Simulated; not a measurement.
# Pb3, PBE: a self-consistent calculation at fixed positions

Program: an electronic-structure code (development build), plane waves with its own PAW datasets. The cell is a crystal's, with a point defect. It was generated, and needn't be a real material.

## Input

Lengths are in Å, energies in eV and positions fractional. Keys for the starting density, mixing and convergence are left out.

```yaml
crystal:
  lattice:
    - [4.78986, 0.036667, -0.043045]
    - [0.036667, 4.875594, -0.008871]
    - [-0.043045, -0.008871, 4.791633]
  atoms:
    - { symbol: Pb, position: [0.993682, 0.461643, 0.532176] }
    - { symbol: Pb, position: [0.43985, 0.979784, 0.505423] }
    - { symbol: Pb, position: [0.450298, 0.5725, 0.019653] }
kpoints:
  mp_grid: { grid: [4, 4, 4], shift: [0.0, 0.5, 0.5] }
magnetization:
  spin_polarized: false
scf:
  occupations: { method: fermi_dirac }
  lower_state_search: "off"
hamiltonian:
  pseudopotentials: { kind: paw }
  xc: pbe
basis:
  ecutwfc: 420
```

## Result

- Free energy: -35718.5671 eV per cell, -11906.1890 eV per atom (its zero depends on the PAW datasets)
- Energy extrapolated to zero smearing: -35718.5219 eV per cell
- Valence electrons: 42
- k-points at the start of the run: 32
- Spin: not polarised

Electrons near each atom are the smooth valence density's integral over a sphere (radii in Å: Pb 1.40). The spheres may overlap, only waves up to 11 Å⁻¹ are summed, and the values aren't ionic charges.

| Atom | Electrons |
|---|---|
| Pb 1 | 11.96 |
| Pb 2 | 11.98 |
| Pb 3 | 11.98 |

Long-wave Fourier components of the smooth valence density, as its integral over the cell times exp(-iG·r), in electrons:

| h k l | d, Å | Re | Im |
|---|---|---|---|
| 0 1 0 | 4.875 | -9.35 | 3.50 |
| 0 0 1 | 4.791 | -10.4 | 1.18 |
| 1 0 0 | 4.789 | -9.34 | -6.73 |
| 1 1 0 | 3.442 | -7.17 | -7.66 |
| 0 1 -1 | 3.423 | -8.68 | 5.01 |
| 1 0 -1 | 3.418 | -8.09 | -2.19 |
| 0 1 1 | 3.411 | -7.00 | 4.14 |
| 1 -1 0 | 3.391 | -10.3 | 5.42 |
| 1 0 1 | 3.357 | -8.51 | 2.59 |
| 1 1 -1 | 2.816 | 19.1 | 6.67 |
| 1 -1 -1 | 2.781 | 17.7 | 7.27 |
| 1 1 1 | 2.776 | 19.5 | 1.85 |
| 1 -1 1 | 2.754 | 18.3 | 2.88 |
| 0 2 0 | 2.438 | 14.3 | -0.45 |

This state isn't known to be the ground state.
